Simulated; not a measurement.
# In2Li2O3, PBE: a self-consistent calculation at fixed positions

Program: an electronic-structure code (development build), plane waves with its own PAW datasets. The cell is a crystal's, with a point defect. It was generated, and needn't be a real material.

## Input

Lengths are in Å, energies in eV and positions fractional. Keys for the starting density, mixing and convergence are left out.

```yaml
crystal:
  lattice:
    - [-0.027683, 4.345065, 0.079277]
    - [4.292015, -0.027683, -0.029109]
    - [2.163244, 2.074054, -4.495928]
  atoms:
    - { symbol: In, position: [0.012334, 0.00032, 0.000731] }
    - { symbol: In, position: [0.786636, 0.240406, 0.507268] }
    - { symbol: Li, position: [0.513274, 0.500556, 0.98684] }
    - { symbol: Li, position: [0.264271, 0.732832, 0.511488] }
    - { symbol: O, position: [0.237652, 0.240722, 0.549979] }
    - { symbol: O, position: [0.495596, 0.003077, 0.009157] }
    - { symbol: O, position: [0.714791, 0.709301, 0.513489] }
kpoints:
  mp_grid: { grid: [5, 5, 4], shift: [0.0, 0.0, 0.5] }
magnetization:
  spin_polarized: false
scf:
  occupations: { method: fermi_dirac }
  lower_state_search: "off"
hamiltonian:
  pseudopotentials: { kind: paw }
  xc: pbe
basis:
  ecutwfc: 420
```

## Result

- Free energy: -13308.6206 eV per cell, -1901.2315 eV per atom (its zero depends on the PAW datasets)
- Energy extrapolated to zero smearing: -13308.6178 eV per cell
- Valence electrons: 50
- k-points at the start of the run: 50
- Spin: not polarised

Electrons near each atom are the smooth valence density's integral over a sphere (radii in Å: In 1.40, Li 1.40, O 0.95). The spheres may overlap, only waves up to 11 Å⁻¹ are summed, and the values aren't ionic charges.

| Atom | Electrons |
|---|---|
| In 1 | 11.67 |
| In 2 | 11.72 |
| Li 3 | 2.96 |
| Li 4 | 3.23 |
| O 5 | 5.73 |
| O 6 | 5.67 |
| O 7 | 5.69 |

Long-wave Fourier components of the smooth valence density, as its integral over the cell times exp(-iG·r), in electrons:

| h k l | d, Å | Re | Im |
|---|---|---|---|
| 0 0 1 | 4.518 | -5.04 | 2.45 |
| 1 0 0 | 3.972 | 3.06 | 6.04 |
| 0 1 1 | 3.897 | 14.1 | 6.18 |
| 1 0 1 | 3.859 | 1.64 | -7.31 |
| 0 1 0 | 3.857 | 11.2 | -7.16 |
| 1 -1 0 | 3.072 | 4.84 | 1.61 |
| 1 1 1 | 3.034 | 4.19 | 2.26 |
| 1 -1 -1 | 2.583 | 4.32 | -4.60 |
| 1 1 0 | 2.538 | 4.65 | -4.20 |
| 1 0 -1 | 2.519 | -0.68 | -5.10 |
| 1 1 2 | 2.500 | 4.64 | -1.11 |
| 1 -1 1 | 2.499 | 4.01 | -1.34 |
| 0 1 2 | 2.481 | 5.86 | -4.77 |
| 0 1 -1 | 2.450 | 7.87 | 4.71 |

This state isn't known to be the ground state.
